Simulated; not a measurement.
# Ni6H3Pd4Mn4, a composed functional: a self-consistent calculation at fixed positions

Program: an electronic-structure code (development build), plane waves with its own PAW datasets. The cell is a stack of two films. It was generated, and needn't be a real material.

## Input

Lengths are in Å, energies in eV and positions fractional. Keys for the starting density, mixing and convergence are left out.

```yaml
crystal:
  lattice:
    - [3.598569, 0.008701, 0.029385]
    - [0.006758, 2.814556, 0.00679]
    - [0.153669, 0.045714, 19.00342]
  atoms:
    - { symbol: Ni, position: [0.022959, 0.997833, 0.015656] }
    - { symbol: Ni, position: [0.041133, 0.461939, 0.135103] }
    - { symbol: Ni, position: [0.957952, 0.989036, 0.263159] }
    - { symbol: Ni, position: [0.509625, 0.386866, 0.061044] }
    - { symbol: Ni, position: [0.486097, 0.031092, 0.199049] }
    - { symbol: Ni, position: [0.430198, 0.466694, 0.309456] }
    - { symbol: H, position: [0.217478, 0.928433, 0.103559] }
    - { symbol: H, position: [0.147874, 0.508299, 0.227796] }
    - { symbol: H, position: [0.22121, 0.953153, 0.352849] }
    - { symbol: Pd, position: [0.931076, 0.44832, 0.423489] }
    - { symbol: Pd, position: [0.981014, 0.458592, 0.564075] }
    - { symbol: Pd, position: [0.928129, 0.424157, 0.702271] }
    - { symbol: Pd, position: [0.916062, 0.490088, 0.860356] }
    - { symbol: Mn, position: [0.376924, 0.878967, 0.498001] }
    - { symbol: Mn, position: [0.397625, 0.929595, 0.642806] }
    - { symbol: Mn, position: [0.426543, 0.933452, 0.776935] }
    - { symbol: Mn, position: [0.417467, 0.937336, 0.939394] }
kpoints:
  mp_grid: { grid: [5, 6, 1], shift: [0.5, 0.5, 0.5] }
magnetization:
  spin_polarized: false
scf:
  occupations: { method: gaussian, width: 0.0176 }
  lower_state_search: "off"
hamiltonian:
  pseudopotentials: { kind: paw }
  xc: { exchange: { b88: 0.43, rpw86: 0.57 }, correlation: pbe }
basis:
  ecutwfc: 420
```

## Result

- Free energy: -78879.4277 eV per cell, -4639.9663 eV per atom (its zero depends on the PAW datasets)
- Energy extrapolated to zero smearing: -78879.4245 eV per cell
- Valence electrons: 243
- k-points at the start of the run: 15
- Spin: not polarised

Electrons near each atom are the smooth valence density's integral over a sphere (radii in Å: Ni 1.38, H 0.66, Pd 1.40, Mn 1.40). The spheres may overlap, only waves up to 11 Å⁻¹ are summed, and the values aren't ionic charges.

| Atom | Electrons |
|---|---|
| Ni 1 | 18.12 |
| Ni 2 | 18.14 |
| Ni 3 | 18.23 |
| Ni 4 | 17.99 |
| Ni 5 | 18.07 |
| Ni 6 | 17.87 |
| H 7 | 0.73 |
| H 8 | 0.73 |
| H 9 | 0.63 |
| Pd 10 | 17.26 |
| Pd 11 | 17.65 |
| Pd 12 | 17.56 |
| Pd 13 | 17.25 |
| Mn 14 | 14.73 |
| Mn 15 | 14.72 |
| Mn 16 | 14.39 |
| Mn 17 | 14.69 |

Long-wave Fourier components of the smooth valence density, as its integral over the cell times exp(-iG·r), in electrons:

| h k l | d, Å | Re | Im |
|---|---|---|---|
| 0 0 1 | 19.001 | 10.2 | -14.6 |
| 0 0 2 | 9.501 | -5.03 | -18.8 |
| 0 0 3 | 6.334 | 3.03 | 6.06 |
| 0 0 4 | 4.750 | 17.5 | -5.66 |
| 0 0 5 | 3.800 | -10.4 | -18.5 |
| 1 0 0 | 3.598 | 11.6 | -16.9 |
| 1 0 1 | 3.546 | -9.97 | 3.63 |
| 1 0 -1 | 3.525 | -2.73 | -3.63 |
| 1 0 2 | 3.383 | 0.99 | -7.36 |
| 1 0 -2 | 3.347 | 17.2 | -4.36 |
| 0 0 6 | 3.167 | 1.26 | -1.82 |
| 1 0 3 | 3.151 | -1.26 | -6.71 |
| 1 0 -3 | 3.107 | -10.7 | 1.11 |
| 1 0 4 | 2.891 | -13.4 | -1.71 |

This state isn't known to be the ground state.
